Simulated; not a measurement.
# Si2LuRh2, PBE with spin-orbit coupling: a self-consistent calculation at fixed positions

Program: an electronic-structure code (development build), plane waves with its own PAW datasets. The cell is a known structure type with other elements put in, then strained and with its atoms displaced. It was generated, and needn't be a real material.

## Input

Lengths are in Å, energies in eV and positions fractional. Keys for the starting density, mixing and convergence are left out.

```yaml
crystal:
  lattice:
    - [0.028379, 3.98813, 0.068175]
    - [3.88064, 0.028379, -0.095607]
    - [2.071839, 1.924588, -4.844858]
  atoms:
    - { symbol: Si, position: [0.343243, 0.333985, 0.306395] }
    - { symbol: Si, position: [0.623731, 0.627262, 0.707597] }
    - { symbol: Lu, position: [0.001144, 0.007279, 0.996639] }
    - { symbol: Rh, position: [0.775191, 0.27438, 0.493012], spin: 1, spin_axis: [0.36933, 0.34308, -0.86365] }
    - { symbol: Rh, position: [0.300595, 0.766023, 0.479759], spin: 1, spin_axis: [0.36933, 0.34308, -0.86365] }
kpoints:
  mp_grid: { grid: [5, 5, 4], shift: [0.5, 0.5, 0.5] }
magnetization:
  noncollinear: true
  spin_orbit: true
scf:
  occupations: { method: fermi_dirac, width: 0.0537 }
hamiltonian:
  pseudopotentials: { kind: paw_fr }
  xc: pbe
basis:
  ecutwfc: 420
```

## Result

- Free energy: -28832.3946 eV per cell, -5766.4789 eV per atom (its zero depends on the PAW datasets)
- Energy extrapolated to zero smearing: -28832.3819 eV per cell
- Valence electrons: 67
- k-points at the start of the run: 100
- Spin: spinor wavefunctions, with every site's spin moment under 0.01 μB

Electrons near each atom are the smooth valence density's integral over a sphere (radii in Å: Si 1.40, Lu 1.40, Rh 1.40). The spheres may overlap, only waves up to 11 Å⁻¹ are summed, and the values aren't ionic charges.

| Atom | Electrons |
|---|---|
| Si 1 | 5.04 |
| Si 2 | 4.75 |
| Lu 3 | 22.88 |
| Rh 4 | 17.17 |
| Rh 5 | 17.28 |

Long-wave Fourier components of the smooth valence density, as its integral over the cell times exp(-iG·r), in electrons:

| h k l | d, Å | Re | Im |
|---|---|---|---|
| 0 0 1 | 4.825 | -8.40 | -1.90 |
| 1 0 0 | 3.730 | 15.0 | 0.10 |
| 0 1 1 | 3.660 | 18.7 | -0.71 |
| 1 0 1 | 3.639 | 18.1 | 0.02 |
| 0 1 0 | 3.538 | 16.1 | -1.02 |
| 1 1 1 | 2.801 | -1.29 | 5.52 |
| 1 -1 0 | 2.758 | -1.81 | 2.82 |
| 1 0 -1 | 2.547 | 18.7 | -0.94 |
| 0 1 2 | 2.538 | 14.6 | -0.07 |
| 1 0 2 | 2.461 | 16.1 | 0.55 |
| 1 -1 -1 | 2.458 | 31.8 | -3.16 |
| 1 1 2 | 2.434 | 31.6 | -3.68 |
| 0 1 -1 | 2.417 | 15.4 | -0.76 |
| 0 0 2 | 2.412 | 30.8 | 3.62 |

This state isn't known to be the ground state.
